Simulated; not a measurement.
# NaCrS2, a composed functional: a self-consistent calculation at fixed positions

Program: an electronic-structure code (development build), plane waves with its own PAW datasets. The cell is strained, with displaced atoms. It was generated, and needn't be a real material.

## Input

Lengths are in Å, energies in eV and positions fractional. Keys for the starting density, mixing and convergence are left out.

```yaml
crystal:
  lattice:
    - [1.905466, 3.136755, -0.006204]
    - [-1.773943, 3.06082, -0.002208]
    - [-0.051147, -2.074733, 6.58117]
  atoms:
    - { symbol: Na, position: [0.501488, 0.501441, 0.482621] }
    - { symbol: Cr, position: [0.035252, 0.055906, 0.037064], spin: 3.0 }
    - { symbol: S, position: [0.187705, 0.316575, 0.780525] }
    - { symbol: S, position: [0.691507, 0.742989, 0.202668] }
kpoints:
  mp_grid: { grid: [3, 4, 2], shift: [0, 0, 0] }
magnetization:
  spin_polarized: true
scf:
  occupations: { method: fermi_dirac, width: 0.0161 }
hamiltonian:
  pseudopotentials: { kind: paw }
  xc: { exchange: pbesol, correlation: pbesol, exx: { coeff: 0.19 } }
basis:
  ecutwfc: 420
```

## Result

The hybrid ran on the mesh above. Its free energy and density were then corrected to a 6×6×3 mesh, by adding the change that a PBEsol run showed between the two meshes.

- Free energy: -6614.9521 eV per cell, -1653.7380 eV per atom (its zero depends on the PAW datasets)
- Valence electrons: 35
- k-points at the start of the run: 14
- Spin: collinear
- Total spin moment of the cell: about 3.0 μB

Electrons near each atom are the smooth valence density's integral over a sphere (radii in Å: Na 1.40, Cr 1.40, S 1.32). The spheres may overlap, only waves up to 11 Å⁻¹ are summed, and the values aren't ionic charges. The spin moments are the program's own, from other spheres that don't overlap.

| Atom | Electrons | Spin moment, μB |
|---|---|---|
| Na 1 | 8.34 | 0.00 |
| Cr 2 | 13.23 | 2.76 |
| S 3 | 5.26 | -0.14 |
| S 4 | 5.55 | -0.06 |

Long-wave Fourier components of the smooth valence density, as the integral over the cell of the density times exp(-iG·r), in electrons:

| h k l | d, Å | Re | Im |
|---|---|---|---|
| 0 0 1 | 6.578 | 6.58 | -3.58 |
| 0 0 2 | 3.289 | 10.1 | -3.48 |
| 1 0 0 | 3.178 | 2.62 | -1.97 |
| 0 1 0 | 3.068 | 0.90 | -2.91 |
| 1 0 -1 | 3.065 | 11.1 | -2.45 |
| 1 1 -1 | 3.061 | 2.07 | -2.33 |
| 0 1 -1 | 2.962 | 10.7 | -0.64 |
| 1 1 0 | 2.952 | 9.38 | -6.14 |
| 1 0 1 | 2.693 | 17.8 | -1.48 |
| 0 1 1 | 2.629 | 16.8 | -4.52 |
| 1 1 -2 | 2.626 | 18.4 | -2.05 |
| 1 0 -2 | 2.500 | 0.33 | 2.82 |
| 0 1 -2 | 2.440 | 1.24 | 2.50 |
| 1 1 1 | 2.433 | -1.99 | -6.70 |

This state isn't known to be the ground state. The atoms' spin moments are those before the correction to the finer mesh. A hybrid can settle in a wrong state on a partly filled d or f shell, so these values are doubtful.
